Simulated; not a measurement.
# Se4Sb2Tl2, PBE: a self-consistent calculation at fixed positions

Program: an electronic-structure code (development build), plane waves with its own PAW datasets. The cell is strained, with displaced atoms. It was generated, and needn't be a real material.

## Input

Lengths are in Å, energies in eV and positions fractional. Keys for the starting density, mixing and convergence are left out.

```yaml
crystal:
  lattice:
    - [4.163037, -0.006921, -0.001946]
    - [-0.007451, 4.471112, 0.008516]
    - [-0.005586, 0.02271, 11.966315]
  atoms:
    - { symbol: Se, position: [0.982382, 0.486296, 0.270023] }
    - { symbol: Se, position: [0.529527, 0.49444, 0.769249] }
    - { symbol: Se, position: [0.969437, 0.491825, 0.731926] }
    - { symbol: Se, position: [0.49792, 0.4906, 0.243321] }
    - { symbol: Sb, position: [0.997911, 0.988771, 0.996982] }
    - { symbol: Sb, position: [0.503032, 0.025681, 0.498054] }
    - { symbol: Tl, position: [0.488002, 0.500441, 0.986444] }
    - { symbol: Tl, position: [0.999135, 0.531126, 0.497062] }
kpoints:
  mp_grid: { grid: [4, 4, 2], shift: [0.0, 0.5, 0.5] }
magnetization:
  spin_polarized: false
scf:
  occupations: { method: fermi_dirac }
  lower_state_search: "off"
hamiltonian:
  pseudopotentials: { kind: paw }
  xc: pbe
basis:
  ecutwfc: 420
```

## Result

- Free energy: -57725.1744 eV per cell, -7215.6468 eV per atom (its zero depends on the PAW datasets)
- Energy extrapolated to zero smearing: -57725.0643 eV per cell
- Valence electrons: 120
- k-points at the start of the run: 16
- Spin: not polarised

Electrons near each atom are the smooth valence density's integral over a sphere (radii in Å: Se 1.40, Sb 1.40, Tl 1.40). The spheres may overlap, only waves up to 11 Å⁻¹ are summed, and the values aren't ionic charges.

| Atom | Electrons |
|---|---|
| Se 1 | 15.62 |
| Se 2 | 15.88 |
| Se 3 | 15.83 |
| Se 4 | 15.58 |
| Sb 5 | 12.97 |
| Sb 6 | 12.98 |
| Tl 7 | 11.35 |
| Tl 8 | 11.34 |

Long-wave Fourier components of the smooth valence density, as its integral over the cell times exp(-iG·r), in electrons:

| h k l | d, Å | Re | Im |
|---|---|---|---|
| 0 0 1 | 11.966 | -1.23 | 0.84 |
| 0 0 2 | 5.983 | -8.80 | 5.57 |
| 0 1 0 | 4.471 | -48.5 | -2.20 |
| 0 1 1 | 4.194 | 0.19 | 0.42 |
| 0 1 -1 | 4.183 | 1.70 | 1.46 |
| 1 0 0 | 4.163 | -0.06 | 5.73 |
| 0 0 3 | 3.989 | 2.50 | 2.50 |
| 1 0 -1 | 3.933 | 2.40 | -0.56 |
| 1 0 1 | 3.931 | -4.38 | -1.33 |
| 0 1 2 | 3.588 | 50.8 | 0.21 |
| 0 1 -2 | 3.575 | 50.5 | 6.58 |
| 1 0 -2 | 3.419 | 0.77 | -3.21 |
| 1 0 2 | 3.416 | 0.24 | -7.95 |
| 1 -1 0 | 3.052 | 0.03 | -7.41 |

This state isn't known to be the ground state.
